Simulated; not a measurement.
# Nb2PS2, r2SCAN: a self-consistent calculation at fixed positions

Program: an electronic-structure code (development build), plane waves with its own PAW datasets. The cell is a crystal's, with a point defect. It was generated, and needn't be a real material.

## Input

Lengths are in Å, energies in eV and positions fractional. Keys for the starting density, mixing and convergence are left out.

```yaml
crystal:
  lattice:
    - [-0.010657, -0.059629, 4.745647]
    - [3.46571, -0.072267, -0.007755]
    - [1.613325, 6.02425, -2.451663]
  atoms:
    - { symbol: Nb, position: [0.619684, 0.895065, 0.256619] }
    - { symbol: Nb, position: [0.375309, 0.118324, 0.76034] }
    - { symbol: P, position: [0.764906, 0.521298, 0.016422] }
    - { symbol: S, position: [0.213402, 0.781681, 0.410446] }
    - { symbol: S, position: [0.785579, 0.198583, 0.58466] }
kpoints:
  mp_grid: { grid: [4, 5, 3], shift: [0.5, 0.0, 0.0] }
magnetization:
  spin_polarized: false
scf:
  occupations: { method: fermi_dirac, width: 0.0456 }
  lower_state_search: "off"
hamiltonian:
  pseudopotentials: { kind: paw }
  xc: r2scan
basis:
  ecutwfc: 500
```

## Result

- Free energy: -11700.9537 eV per cell, -2340.1907 eV per atom (its zero depends on the PAW datasets)
- Energy extrapolated to zero smearing: -11700.9396 eV per cell
- Valence electrons: 43
- k-points at the start of the run: 30
- Spin: not polarised

Electrons near each atom are the smooth valence density's integral over a sphere (radii in Å: Nb 1.40, P 1.39, S 1.32). The spheres may overlap, only waves up to 11 Å⁻¹ are summed, and the values aren't ionic charges.

| Atom | Electrons |
|---|---|
| Nb 1 | 11.22 |
| Nb 2 | 11.12 |
| P 3 | 4.56 |
| S 4 | 5.43 |
| S 5 | 5.45 |

Long-wave Fourier components of the smooth valence density, as its integral over the cell times exp(-iG·r), in electrons:

| h k l | d, Å | Re | Im |
|---|---|---|---|
| 0 0 1 | 6.025 | -4.15 | -0.55 |
| 1 0 -1 | 4.453 | -10.5 | 2.25 |
| 1 0 0 | 4.377 | -11.2 | 2.94 |
| 0 1 0 | 3.366 | 10.9 | -0.07 |
| 0 1 1 | 3.292 | 9.20 | -0.29 |
| 1 0 -2 | 3.104 | 5.12 | 3.12 |
| 1 0 1 | 3.028 | 5.76 | 1.32 |
| 0 0 2 | 3.013 | -8.93 | 1.14 |
| 1 -1 -1 | 2.804 | -7.51 | -3.18 |
| 1 1 0 | 2.790 | -8.13 | -0.82 |
| 0 1 -1 | 2.679 | -11.8 | -0.15 |
| 1 1 -1 | 2.580 | -4.27 | -1.37 |
| 0 1 2 | 2.571 | -12.0 | 1.33 |
| 1 -1 0 | 2.561 | -4.43 | -0.97 |

This state isn't known to be the ground state.
